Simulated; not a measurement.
# Rb2Cu4I6, a composed functional: a self-consistent calculation at fixed positions

Program: an electronic-structure code (development build), plane waves with its own PAW datasets. The cell is a known structure type with other elements put in, then strained and with its atoms displaced. It was generated, and needn't be a real material.

## Input

Lengths are in Å, energies in eV and positions fractional. Keys for the starting density, mixing and convergence are left out.

```yaml
crystal:
  lattice:
    - [5.308354, 6.494342, 0.009225]
    - [5.165916, -6.380285, -0.031869]
    - [0.013089, -0.019021, -5.948355]
  atoms:
    - { symbol: Rb, position: [0.662148, 0.329786, 0.746365] }
    - { symbol: Rb, position: [0.330736, 0.680336, 0.255268] }
    - { symbol: Cu, position: [0.852479, 0.850048, 0.995156] }
    - { symbol: Cu, position: [0.150865, 0.145301, 0.501915] }
    - { symbol: Cu, position: [0.145198, 0.1445, 0.991433] }
    - { symbol: Cu, position: [0.850775, 0.848479, 0.504446] }
    - { symbol: I, position: [0.120075, 0.880926, 0.750164] }
    - { symbol: I, position: [0.879163, 0.121028, 0.255367] }
    - { symbol: I, position: [0.599147, 0.846021, 0.748818] }
    - { symbol: I, position: [0.402627, 0.16219, 0.258821] }
    - { symbol: I, position: [0.834393, 0.601285, 0.254874] }
    - { symbol: I, position: [0.16586, 0.408814, 0.740274] }
kpoints:
  mp_grid: { grid: [3, 3, 3], shift: [0.5, 0.0, 0.5] }
magnetization:
  spin_polarized: false
scf:
  occupations: { method: methfessel_paxton, width: 0.1098 }
  lower_state_search: "off"
hamiltonian:
  pseudopotentials: { kind: paw }
  xc: { exchange: b88, correlation: pbe }
basis:
  ecutwfc: 420
```

## Result

- Free energy: -78311.5853 eV per cell, -6525.9654 eV per atom (its zero depends on the PAW datasets)
- Energy extrapolated to zero smearing: -78311.5853 eV per cell
- Valence electrons: 196
- k-points at the start of the run: 14
- Spin: not polarised

Electrons near each atom are the smooth valence density's integral over a sphere (radii in Å: Rb 1.40, Cu 1.40, I 1.40). The spheres may overlap, only waves up to 11 Å⁻¹ are summed, and the values aren't ionic charges.

| Atom | Electrons |
|---|---|
| Rb 1 | 7.43 |
| Rb 2 | 7.42 |
| Cu 3 | 18.53 |
| Cu 4 | 18.55 |
| Cu 5 | 18.47 |
| Cu 6 | 18.57 |
| I 7 | 15.23 |
| I 8 | 15.19 |
| I 9 | 15.19 |
| I 10 | 15.18 |
| I 11 | 15.21 |
| I 12 | 15.18 |

Long-wave Fourier components of the smooth valence density, as the integral over the cell of the density times exp(-iG·r), in electrons:

| h k l | d, Å | Re | Im |
|---|---|---|---|
| 1 0 0 | 8.212 | 48.7 | 0.06 |
| 0 1 0 | 8.037 | 50.7 | 1.25 |
| 1 -1 0 | 6.436 | 68.5 | -1.52 |
| 0 0 1 | 5.948 | -3.17 | 2.19 |
| 1 1 0 | 5.236 | -30.3 | 1.06 |
| 1 0 -1 | 4.819 | -15.1 | -0.37 |
| 1 0 1 | 4.816 | 16.2 | 1.85 |
| 0 1 1 | 4.798 | -14.1 | 2.14 |
| 0 1 -1 | 4.764 | 15.2 | -0.13 |
| 1 -1 -1 | 4.383 | 16.2 | -1.27 |
| 1 -1 1 | 4.354 | -16.2 | 1.72 |
| 2 0 0 | 4.106 | -26.8 | -0.33 |
| 0 2 0 | 4.019 | -24.5 | -0.32 |
| 2 -1 0 | 4.001 | 40.7 | 0.53 |

This state isn't known to be the ground state.
